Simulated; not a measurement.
# In2Fe2O6, PBE: a self-consistent calculation at fixed positions

Program: an electronic-structure code (development build), plane waves with its own PAW datasets. The cell is a slab in vacuum. It was generated, and needn't be a real material.

## Input

Lengths are in Å, energies in eV and positions fractional. Keys for the starting density, mixing and convergence are left out.

```yaml
crystal:
  lattice:
    - [13.009406, 0.0, 0.0]
    - [-0.519686, -3.404492, 0.0]
    - [0.0, 0.0, 10.129998]
  atoms:
    - { symbol: In, position: [0.995268, 0.083048, 0.04105] }
    - { symbol: In, position: [0.475913, 0.302617, 0.185775] }
    - { symbol: Fe, position: [0.227225, 0.638039, 0.204164] }
    - { symbol: Fe, position: [0.730088, 0.886139, 0.146825] }
    - { symbol: O, position: [0.067272, 0.588409, 0.169629] }
    - { symbol: O, position: [0.571627, 0.883636, 0.103955] }
    - { symbol: O, position: [0.3762, 0.716121, 0.246934] }
    - { symbol: O, position: [0.891562, 0.991374, 0.200307] }
    - { symbol: O, position: [0.231465, 0.185605, 0.104245] }
    - { symbol: O, position: [0.705243, 0.416208, 0.249625] }
kpoints:
  mp_grid: { grid: [2, 5, 1], shift: [0.0, 0.0, 0.0] }
magnetization:
  spin_polarized: false
scf:
  occupations: { method: fermi_dirac }
  lower_state_search: "off"
hamiltonian:
  pseudopotentials: { kind: paw }
  xc: pbe
basis:
  ecutwfc: 420
```

## Result

- Free energy: -23548.7582 eV per cell, -2354.8758 eV per atom (its zero depends on the PAW datasets)
- Energy extrapolated to zero smearing: -23548.4569 eV per cell
- Valence electrons: 94
- k-points at the start of the run: 6
- Spin: not polarised

Electrons near each atom are the smooth valence density's integral over a sphere (radii in Å: In 1.40, Fe 1.40, O 0.95). The spheres may overlap, only waves up to 11 Å⁻¹ are summed, and the values aren't ionic charges.

| Atom | Electrons |
|---|---|
| In 1 | 11.33 |
| In 2 | 11.26 |
| Fe 3 | 15.63 |
| Fe 4 | 15.34 |
| O 5 | 5.43 |
| O 6 | 5.49 |
| O 7 | 5.55 |
| O 8 | 5.38 |
| O 9 | 5.45 |
| O 10 | 5.39 |

Long-wave Fourier components of the smooth valence density, as its integral over the cell times exp(-iG·r), in electrons:

| h k l | d, Å | Re | Im |
|---|---|---|---|
| 1 0 0 | 12.860 | -0.02 | -1.90 |
| 0 0 1 | 10.130 | 44.2 | -71.0 |
| 1 0 1 | 7.958 | 3.51 | 8.11 |
| 1 0 -1 | 7.958 | 9.29 | -4.89 |
| 2 0 0 | 6.430 | -8.03 | -5.50 |
| 2 0 1 | 5.429 | -0.01 | 6.98 |
| 2 0 -1 | 5.429 | 5.42 | -19.5 |
| 0 0 2 | 5.065 | -28.9 | -51.9 |
| 1 0 2 | 4.713 | 14.2 | 5.51 |
| 1 0 -2 | 4.713 | 10.8 | 4.68 |
| 3 0 0 | 4.287 | 4.24 | -1.02 |
| 2 0 2 | 3.979 | 8.66 | 2.69 |
| 2 0 -2 | 3.979 | 24.7 | -9.51 |
| 3 0 1 | 3.948 | 1.71 | 4.05 |

This state isn't known to be the ground state.
